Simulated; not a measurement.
# NO4, a composed functional: a self-consistent calculation at fixed positions

Program: an electronic-structure code (development build), plane waves with its own PAW datasets. The system is an isolated atom, molecule or cluster in a periodic box.

## Input

Lengths are in Å, energies in eV and positions fractional. Keys for the starting density, mixing and convergence are left out.

```yaml
crystal:
  lattice:
    - [9.113437, 0.0, 0.0]
    - [0.0, 9.113437, 0.0]
    - [0.0, 0.0, 9.113437]
  atoms:
    - { symbol: "N", position: [0.5, 0.5, 0.5], spin: 1.0 }
    - { symbol: O, position: [0.580491116, 0.580491116, 0.580491116] }
    - { symbol: O, position: [0.580491116, 0.419508884, 0.419508884] }
    - { symbol: O, position: [0.419508884, 0.580491116, 0.419508884] }
    - { symbol: O, position: [0.419508884, 0.419508884, 0.580491116] }
kpoints:
  mp_grid: { grid: [1, 1, 1], shift: [0.0, 0.0, 0.0] }
magnetization:
  spin_polarized: true
scf:
  occupations: { method: fermi_dirac }
hamiltonian:
  pseudopotentials: { kind: paw }
  xc: { exchange: r2scan, correlation: pbe }
basis:
  ecutwfc: 500
```

## Result

- Free energy: -2644.2411 eV per cell, -528.8482 eV per atom (its zero depends on the PAW datasets)
- Energy extrapolated to zero smearing: -2644.2410 eV per cell
- Valence electrons: 29
- k-points at the start of the run: 1
- Spin: collinear
- Total spin moment of the cell: about -3.0 μB

Electrons near each atom are the smooth valence density's integral over a sphere (radii in Å: N 1.02, O 0.95). The spheres may overlap, only waves up to 11 Å⁻¹ are summed, and the values aren't ionic charges. The spin moments are the program's own, from other spheres that don't overlap.

| Atom | Electrons | Spin moment, μB |
|---|---|---|
| N 1 | 7.44 | 0.04 |
| O 2 | 5.82 | -0.48 |
| O 3 | 5.82 | -0.48 |
| O 4 | 5.82 | -0.48 |
| O 5 | 5.82 | -0.48 |

Long-wave Fourier components of the smooth valence density, as its integral over the cell times exp(-iG·r), in electrons:

| h k l | d, Å | Re | Im |
|---|---|---|---|
| 0 0 1 | 9.113 | -24.8 | 0.00 |
| 0 1 0 | 9.113 | -24.8 | 0.00 |
| 1 0 0 | 9.113 | -24.8 | 0.00 |
| 0 1 1 | 6.444 | 21.3 | 0.00 |
| 0 1 -1 | 6.444 | 21.3 | 0.00 |
| 1 0 1 | 6.444 | 21.3 | 0.00 |
| 1 0 -1 | 6.444 | 21.3 | 0.00 |
| 1 1 0 | 6.444 | 21.3 | 0.00 |
| 1 -1 0 | 6.444 | 21.3 | 0.00 |
| 1 1 1 | 5.262 | -18.4 | -2.47 |
| 1 1 -1 | 5.262 | -18.4 | 2.47 |
| 1 -1 1 | 5.262 | -18.4 | 2.47 |
| 1 -1 -1 | 5.262 | -18.4 | -2.47 |
| 0 0 2 | 4.557 | 14.8 | 0.00 |

This state isn't known to be the ground state.
